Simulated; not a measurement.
# Ni2LiGe, a composed functional: a self-consistent calculation at fixed positions

Program: an electronic-structure code (development build), plane waves with its own PAW datasets. The cell is a known structure type with other elements put in, at an estimated volume. It was generated, and needn't be a real material.

## Input

Lengths are in Å, energies in eV and positions fractional. Keys for the starting density, mixing and convergence are left out.

```yaml
crystal:
  lattice:
    - [0.0, 2.815816, 2.815816]
    - [2.815816, 0.0, 2.815816]
    - [2.815816, 2.815816, 0.0]
  atoms:
    - { symbol: Ni, position: [0.25, 0.25, 0.25] }
    - { symbol: Ni, position: [0.75, 0.75, 0.75] }
    - { symbol: Li, position: [0.5, 0.5, 0.5] }
    - { symbol: Ge, position: [0.0, 0.0, 0.0] }
kpoints:
  mp_grid: { grid: [3, 3, 3], shift: [0, 0, 0] }
magnetization:
  spin_polarized: false
scf:
  occupations: { method: fermi_dirac }
hamiltonian:
  pseudopotentials: { kind: paw }
  xc: { exchange: pbe, correlation: pbe, exx: { coeff: 0.105 } }
basis:
  ecutwfc: 420
```

## Result

The hybrid ran on the mesh above. Its free energy and density were then corrected to a 6×6×6 mesh, by adding the change that a PBE run showed between the two meshes.

- Free energy: -16179.3342 eV per cell, -4044.8335 eV per atom (its zero depends on the PAW datasets)
- Valence electrons: 53
- k-points at the start of the run: 4
- Spin: not polarised

Electrons near each atom are the smooth valence density's integral over a sphere (radii in Å: Ni 1.38, Li 1.40, Ge 1.40). The spheres may overlap, only waves up to 11 Å⁻¹ are summed, and the values aren't ionic charges.

| Atom | Electrons |
|---|---|
| Ni 1 | 17.84 |
| Ni 2 | 17.84 |
| Li 3 | 3.54 |
| Ge 4 | 13.32 |

Long-wave Fourier components of the smooth valence density, as its integral over the cell times exp(-iG·r), in electrons:

| h k l | d, Å | Re | Im |
|---|---|---|---|
| 0 0 1 | 3.251 | 8.08 | 0.00 |
| 0 1 0 | 3.251 | 8.08 | 0.00 |
| 1 0 0 | 3.251 | 8.08 | 0.00 |
| 1 1 1 | 3.251 | 8.08 | 0.00 |
| 0 1 1 | 2.816 | -15.3 | 0.00 |
| 1 0 1 | 2.816 | -15.3 | 0.00 |
| 1 1 0 | 2.816 | -15.3 | 0.00 |
| 0 1 -1 | 1.991 | 29.6 | 0.00 |
| 1 0 -1 | 1.991 | 29.6 | 0.00 |
| 1 1 2 | 1.991 | 29.6 | 0.00 |
| 1 2 1 | 1.991 | 29.6 | 0.00 |
| 1 -1 0 | 1.991 | 29.6 | 0.00 |
| 2 1 1 | 1.991 | 29.6 | 0.00 |
| 0 1 2 | 1.698 | 4.96 | 0.00 |

This state isn't known to be the ground state.
